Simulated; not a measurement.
# C6N2Br2, r2SCAN: a self-consistent calculation at fixed positions

Program: an electronic-structure code (development build), plane waves with its own PAW datasets. The cell is a slab in vacuum. It was generated, and needn't be a real material.

## Input

Lengths are in Å, energies in eV and positions fractional. Keys for the starting density, mixing and convergence are left out.

```yaml
crystal:
  lattice:
    - [6.121524, 0.0, 0.0]
    - [-0.001894, 6.136411, 0.0]
    - [0.0, 0.0, 21.21226589]
  atoms:
    - { symbol: C, position: [0.242765, 0.701889, 0.47199084] }
    - { symbol: C, position: [0.742306, 0.239631, 0.45402847] }
    - { symbol: C, position: [0.243845, 0.859738, 0.44063997] }
    - { symbol: C, position: [0.743354, 0.079882, 0.49119204] }
    - { symbol: C, position: [0.245368, 0.023732, 0.40071155] }
    - { symbol: C, position: [0.737262, 0.908495, 0.53568681] }
    - { symbol: "N", position: [0.24338, 0.105901, 0.59928845] }
    - { symbol: "N", position: [0.746091, 0.755661, 0.56696838] }
    - { symbol: Br, position: [0.240298, 0.484197, 0.529622] }
    - { symbol: Br, position: [0.759847, 0.463578, 0.40914052] }
kpoints:
  mp_grid: { grid: [3, 3, 1], shift: [0.0, 0.5, 0.0] }
magnetization:
  spin_polarized: false
scf:
  occupations: { method: fermi_dirac, width: 0.0317 }
  lower_state_search: "off"
hamiltonian:
  pseudopotentials: { kind: paw }
  xc: r2scan
efield:
  axis: 3
  dipole_correction: true
basis:
  ecutwfc: 500
```

## Result

- Free energy: -7844.4494 eV per cell, -784.4449 eV per atom (its zero depends on the PAW datasets)
- Energy extrapolated to zero smearing: -7844.3954 eV per cell
- Valence electrons: 48
- k-points at the start of the run: 5
- Spin: not polarised

Electrons near each atom are the smooth valence density's integral over a sphere (radii in Å: C 1.06, N 1.02, Br 1.40). The spheres may overlap, only waves up to 11 Å⁻¹ are summed, and the values aren't ionic charges.

| Atom | Electrons |
|---|---|
| C 1 | 4.43 |
| C 2 | 4.47 |
| C 3 | 4.97 |
| C 4 | 4.51 |
| C 5 | 3.74 |
| C 6 | 4.96 |
| N 7 | 4.09 |
| N 8 | 5.25 |
| Br 9 | 6.14 |
| Br 10 | 6.47 |

Long-wave Fourier components of the smooth valence density, as the integral over the cell of the density times exp(-iG·r), in electrons:

| h k l | d, Å | Re | Im |
|---|---|---|---|
| 0 0 1 | 21.212 | -43.4 | -2.33 |
| 0 0 2 | 10.606 | 31.3 | 3.58 |
| 0 0 3 | 7.071 | -16.2 | -3.35 |
| 0 1 0 | 6.136 | 3.62 | 2.02 |
| 1 0 0 | 6.122 | 0.56 | -0.03 |
| 0 1 1 | 5.895 | -4.23 | -0.60 |
| 0 1 -1 | 5.895 | -1.81 | -4.09 |
| 1 0 1 | 5.881 | 0.70 | -0.60 |
| 1 0 -1 | 5.881 | -1.59 | -0.22 |
| 0 1 2 | 5.311 | 3.75 | 0.47 |
| 0 1 -2 | 5.311 | -0.73 | 5.59 |
| 0 0 4 | 5.303 | 3.02 | 2.03 |
| 1 0 2 | 5.302 | -1.28 | 1.76 |
| 1 0 -2 | 5.302 | 1.63 | 1.12 |

This state isn't known to be the ground state.
